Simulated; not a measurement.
# As2Mn2Sr, a composed functional: a self-consistent calculation at fixed positions

Program: an electronic-structure code (development build), plane waves with its own PAW datasets. The cell is a known structure type with other elements put in, then strained and with its atoms displaced. It was generated, and needn't be a real material.

## Input

Lengths are in Å, energies in eV and positions fractional. Keys for the starting density, mixing and convergence are left out.

```yaml
crystal:
  lattice:
    - [4.48274, -0.009097, -0.011595]
    - [-2.249249, 3.824918, 0.045801]
    - [-0.019435, 0.077425, 7.386774]
  atoms:
    - { symbol: As, position: [0.365035, 0.660465, 0.230529] }
    - { symbol: As, position: [0.64067, 0.294177, 0.769875] }
    - { symbol: Mn, position: [0.404072, 0.730598, 0.64992], spin: -4.5 }
    - { symbol: Mn, position: [0.539994, 0.245108, 0.371474], spin: 4.5 }
    - { symbol: Sr, position: [0.89609, 0.925884, 0.975168] }
kpoints:
  mp_grid: { grid: [3, 3, 1], shift: [0, 0, 0] }
magnetization:
  spin_polarized: true
scf:
  occupations: { method: fermi_dirac }
hamiltonian:
  pseudopotentials: { kind: paw }
  xc:
    exchange: pbe
    correlation: pbe
    exx: [{ coeff: 0.294, omega: 1.096 }, { coeff: 0.094 }]
basis:
  ecutwfc: 420
```

## Result

The hybrid ran on the mesh above. Its free energy and density were then corrected to a 5×5×3 mesh, by adding the change that a PBE run showed between the two meshes.

- Free energy: -21059.5534 eV per cell, -4211.9107 eV per atom (its zero depends on the PAW datasets)
- Valence electrons: 70
- k-points at the start of the run: 5
- Spin: collinear
- Total spin moment of the cell: about -0.1 μB

Electrons near each atom are the smooth valence density's integral over a sphere (radii in Å: As 1.40, Mn 1.40, Sr 1.40). The spheres may overlap, only waves up to 11 Å⁻¹ are summed, and the values aren't ionic charges. The spin moments are the program's own, from other spheres that don't overlap.

| Atom | Electrons | Spin moment, μB |
|---|---|---|
| As 1 | 14.15 | 0.01 |
| As 2 | 14.27 | -0.01 |
| Mn 3 | 13.92 | -4.18 |
| Mn 4 | 13.84 | 4.34 |
| Sr 5 | 8.15 | 0.00 |

Long-wave Fourier components of the smooth valence density, as its integral over the cell times exp(-iG·r), in electrons:

| h k l | d, Å | Re | Im |
|---|---|---|---|
| 0 0 1 | 7.386 | -5.92 | 2.45 |
| 1 -1 0 | 3.873 | -12.8 | 1.89 |
| 1 0 0 | 3.860 | -31.3 | 0.23 |
| 0 1 0 | 3.820 | -5.12 | 1.24 |
| 0 0 2 | 3.693 | -20.8 | 2.40 |
| 1 -1 -1 | 3.451 | 5.46 | 7.00 |
| 1 0 1 | 3.429 | 5.16 | 6.39 |
| 0 1 1 | 3.422 | 6.70 | 5.64 |
| 1 0 -1 | 3.412 | 25.2 | 3.73 |
| 1 -1 1 | 3.409 | 12.8 | -1.57 |
| 0 1 -1 | 3.364 | 1.58 | 1.10 |
| 1 -1 -2 | 2.693 | -8.22 | -4.88 |
| 0 1 2 | 2.683 | 33.2 | 3.30 |
| 1 0 2 | 2.676 | 5.83 | 2.92 |

This state isn't known to be the ground state.
